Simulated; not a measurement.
# Sr2Zn4, PBE: a self-consistent calculation at fixed positions

Program: an electronic-structure code (development build), plane waves with its own PAW datasets. The cell is strained, with displaced atoms. It was generated, and needn't be a real material.

## Input

Lengths are in Å, energies in eV and positions fractional. Keys for the starting density, mixing and convergence are left out.

```yaml
crystal:
  lattice:
    - [-2.394549, 3.885962, 3.906172]
    - [4.772313, -0.001811, -0.008453]
    - [2.391595, 3.887466, -3.909476]
  atoms:
    - { symbol: Sr, position: [0.301632, 0.074624, 0.182157] }
    - { symbol: Sr, position: [0.67663, 0.959265, 0.821872] }
    - { symbol: Zn, position: [0.300847, 0.272663, 0.643711] }
    - { symbol: Zn, position: [0.903855, 0.314951, 0.25534] }
    - { symbol: Zn, position: [0.691574, 0.658721, 0.403668] }
    - { symbol: Zn, position: [0.078288, 0.645789, 0.769483] }
kpoints:
  mp_grid: { grid: [3, 5, 3], shift: [0.0, 0.5, 0.0] }
magnetization:
  spin_polarized: false
scf:
  occupations: { method: fermi_dirac }
  lower_state_search: "off"
hamiltonian:
  pseudopotentials: { kind: paw }
  xc: pbe
basis:
  ecutwfc: 420
```

## Result

- Free energy: -20365.7008 eV per cell, -3394.2835 eV per atom (its zero depends on the PAW datasets)
- Energy extrapolated to zero smearing: -20365.6453 eV per cell
- Valence electrons: 68
- k-points at the start of the run: 23
- Spin: not polarised

Electrons near each atom are the smooth valence density's integral over a sphere (radii in Å: Sr 1.40, Zn 1.40). The spheres may overlap, only waves up to 11 Å⁻¹ are summed, and the values aren't ionic charges.

| Atom | Electrons |
|---|---|
| Sr 1 | 8.05 |
| Sr 2 | 8.07 |
| Zn 3 | 11.23 |
| Zn 4 | 11.09 |
| Zn 5 | 11.17 |
| Zn 6 | 11.12 |

Long-wave Fourier components of the smooth valence density, as its integral over the cell times exp(-iG·r), in electrons:

| h k l | d, Å | Re | Im |
|---|---|---|---|
| 0 0 1 | 5.511 | -8.03 | 2.17 |
| 1 0 0 | 5.506 | 5.24 | 0.46 |
| 1 -1 -1 | 4.078 | -13.1 | 2.58 |
| 1 -1 0 | 4.068 | 1.60 | -2.63 |
| 0 1 1 | 4.066 | 1.22 | 0.27 |
| 0 1 0 | 4.065 | -4.94 | -3.93 |
| 1 0 -1 | 3.904 | -8.59 | -1.90 |
| 1 0 1 | 3.887 | 15.7 | -3.03 |
| 1 -1 -2 | 2.821 | 20.8 | 2.60 |
| 2 -1 -1 | 2.820 | -12.7 | -1.48 |
| 2 -1 0 | 2.814 | -28.9 | -0.76 |
| 0 1 2 | 2.813 | -15.9 | 2.02 |
| 0 1 -1 | 2.813 | 13.5 | -0.09 |
| 1 1 0 | 2.811 | -17.6 | -2.69 |

This state isn't known to be the ground state.
